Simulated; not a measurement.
# SbHo, LDA +U: a self-consistent calculation at fixed positions

Program: an electronic-structure code (development build), plane waves with its own PAW datasets. The cell is a known structure type with other elements put in, then strained and with its atoms displaced. It was generated, and needn't be a real material.

## Input

Lengths are in Å, energies in eV and positions fractional. Keys for the starting density, mixing and convergence are left out.

```yaml
crystal:
  lattice:
    - [0.029551, 3.277763, 3.307068]
    - [3.064371, 0.141238, 3.195381]
    - [3.098244, 3.199949, 0.107366]
  atoms:
    - { symbol: Sb, position: [0.907714, 0.081188, 0.033566] }
    - { symbol: Ho, position: [0.570186, 0.504809, 0.468197] }
kpoints:
  mp_grid: { grid: [5, 5, 5], shift: [0.5, 0.0, 0.0] }
magnetization:
  spin_polarized: true
scf:
  occupations: { method: fermi_dirac }
hamiltonian:
  pseudopotentials: { kind: paw }
  xc: lda
  hubbard:
    projectors: all-electron-ortho-atomic
    sites: [{ species: Ho, l: f, u_eff: 5.25 }]
basis:
  ecutwfc: 420
```

## Result

- Free energy: -17435.7796 eV per cell, -8717.8898 eV per atom (its zero depends on the PAW datasets)
- Energy extrapolated to zero smearing: -17435.7713 eV per cell
- Valence electrons: 36
- k-points at the start of the run: 63
- Spin: collinear
- Total spin moment of the cell: about 4.0 μB

Electrons near each atom are the smooth valence density's integral over a sphere (radii in Å: Sb 1.40, Ho 1.40). The spheres may overlap, only waves up to 11 Å⁻¹ are summed, and the values aren't ionic charges. The spin moments are the program's own, from other spheres that don't overlap.

| Atom | Electrons | Spin moment, μB |
|---|---|---|
| Sb 1 | 13.38 | -0.01 |
| Ho 2 | 18.81 | 3.94 |

Eigenvalues of the Hubbard occupation matrices (spin up; spin down):

- Ho 2 4f: 1.00 1.00 1.00 1.00 1.00 1.00 1.00; 0.01 0.02 0.03 0.04 1.00 1.00 1.00

Long-wave Fourier components of the smooth valence density, as its integral over the cell times exp(-iG·r), in electrons:

| h k l | d, Å | Re | Im |
|---|---|---|---|
| 1 1 1 | 3.732 | -4.24 | 2.61 |
| 1 0 0 | 3.685 | -4.96 | 12.3 |
| 0 0 1 | 3.572 | -4.60 | -5.12 |
| 0 1 0 | 3.520 | -5.95 | -4.52 |
| 1 1 0 | 3.192 | 21.8 | -5.67 |
| 1 0 1 | 3.162 | 22.1 | 0.06 |
| 0 1 1 | 3.066 | 20.1 | -3.70 |
| 2 1 1 | 2.328 | 14.5 | -4.20 |
| 1 1 2 | 2.224 | 16.5 | -3.02 |
| 1 0 -1 | 2.214 | 12.9 | -1.55 |
| 1 2 1 | 2.208 | 15.0 | -7.02 |
| 1 -1 0 | 2.179 | 12.3 | 1.62 |
| 0 1 -1 | 2.173 | 16.0 | -4.22 |
| 2 2 1 | 1.955 | -1.09 | 5.69 |

This state isn't known to be the ground state. An open f shell has many self-consistent states, and a run often ends in a higher one.
